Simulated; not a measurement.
# Te4Sb2Ag2, r2SCAN: a self-consistent calculation at fixed positions

Program: an electronic-structure code (development build), plane waves with its own PAW datasets. The cell is a known structure type with other elements put in, at an estimated volume, with no exact symmetry. It was generated, and needn't be a real material.

## Input

Lengths are in Å, energies in eV and positions fractional. Keys for the starting density, mixing and convergence are left out.

```yaml
crystal:
  lattice:
    - [8.48729059, -0.07318196, 0.0048442]
    - [-0.03659098, 4.2787282, 0.02253605]
    - [0.0034253, 0.03187174, 6.41704425]
  atoms:
    - { symbol: Te, position: [0.989699, 0.931502, 0.96608] }
    - { symbol: Te, position: [0.507184, 0.0451, 0.984539] }
    - { symbol: Te, position: [0.250452, 0.499036, 0.498422] }
    - { symbol: Te, position: [0.769138, 0.414587, 0.537641] }
    - { symbol: Sb, position: [0.013974, 0.054563, 0.530905] }
    - { symbol: Sb, position: [0.468494, 0.03365, 0.477602] }
    - { symbol: Ag, position: [0.212782, 0.473791, 0.983238] }
    - { symbol: Ag, position: [0.741367, 0.455077, 0.965543] }
kpoints:
  mp_grid: { grid: [2, 4, 3], shift: [0.0, 0.5, 0.0] }
magnetization:
  spin_polarized: false
scf:
  occupations: { method: fermi_dirac }
  lower_state_search: "off"
hamiltonian:
  pseudopotentials: { kind: paw }
  xc: r2scan
basis:
  ecutwfc: 500
```

## Result

- Free energy: -56184.5609 eV per cell, -7023.0701 eV per atom (its zero depends on the PAW datasets)
- Energy extrapolated to zero smearing: -56184.5141 eV per cell
- Valence electrons: 132
- k-points at the start of the run: 12
- Spin: not polarised

Electrons near each atom are the smooth valence density's integral over a sphere (radii in Å: Te 1.40, Sb 1.40, Ag 1.40). The spheres may overlap, only waves up to 11 Å⁻¹ are summed, and the values aren't ionic charges.

| Atom | Electrons |
|---|---|
| Te 1 | 14.13 |
| Te 2 | 14.07 |
| Te 3 | 14.20 |
| Te 4 | 14.18 |
| Sb 5 | 13.13 |
| Sb 6 | 12.98 |
| Ag 7 | 17.95 |
| Ag 8 | 18.05 |

Long-wave Fourier components of the smooth valence density, as the integral over the cell of the density times exp(-iG·r), in electrons:

| h k l | d, Å | Re | Im |
|---|---|---|---|
| 1 0 0 | 8.486 | 5.11 | -1.90 |
| 0 0 1 | 6.417 | 8.57 | 13.6 |
| 1 0 1 | 5.121 | -4.30 | 11.3 |
| 1 0 -1 | 5.115 | 6.37 | -0.71 |
| 0 1 0 | 4.278 | -8.38 | -17.4 |
| 2 0 0 | 4.243 | -7.50 | -2.86 |
| 1 -1 0 | 3.847 | -11.0 | -5.53 |
| 1 1 0 | 3.794 | 1.99 | 5.37 |
| 0 1 1 | 3.576 | -4.43 | 3.12 |
| 0 1 -1 | 3.543 | -8.59 | 8.91 |
| 2 0 1 | 3.541 | -2.04 | -14.8 |
| 2 0 -1 | 3.537 | -4.13 | -9.31 |
| 1 -1 -1 | 3.312 | -2.32 | -8.16 |
| 1 -1 1 | 3.287 | 4.47 | -4.44 |

This state isn't known to be the ground state.
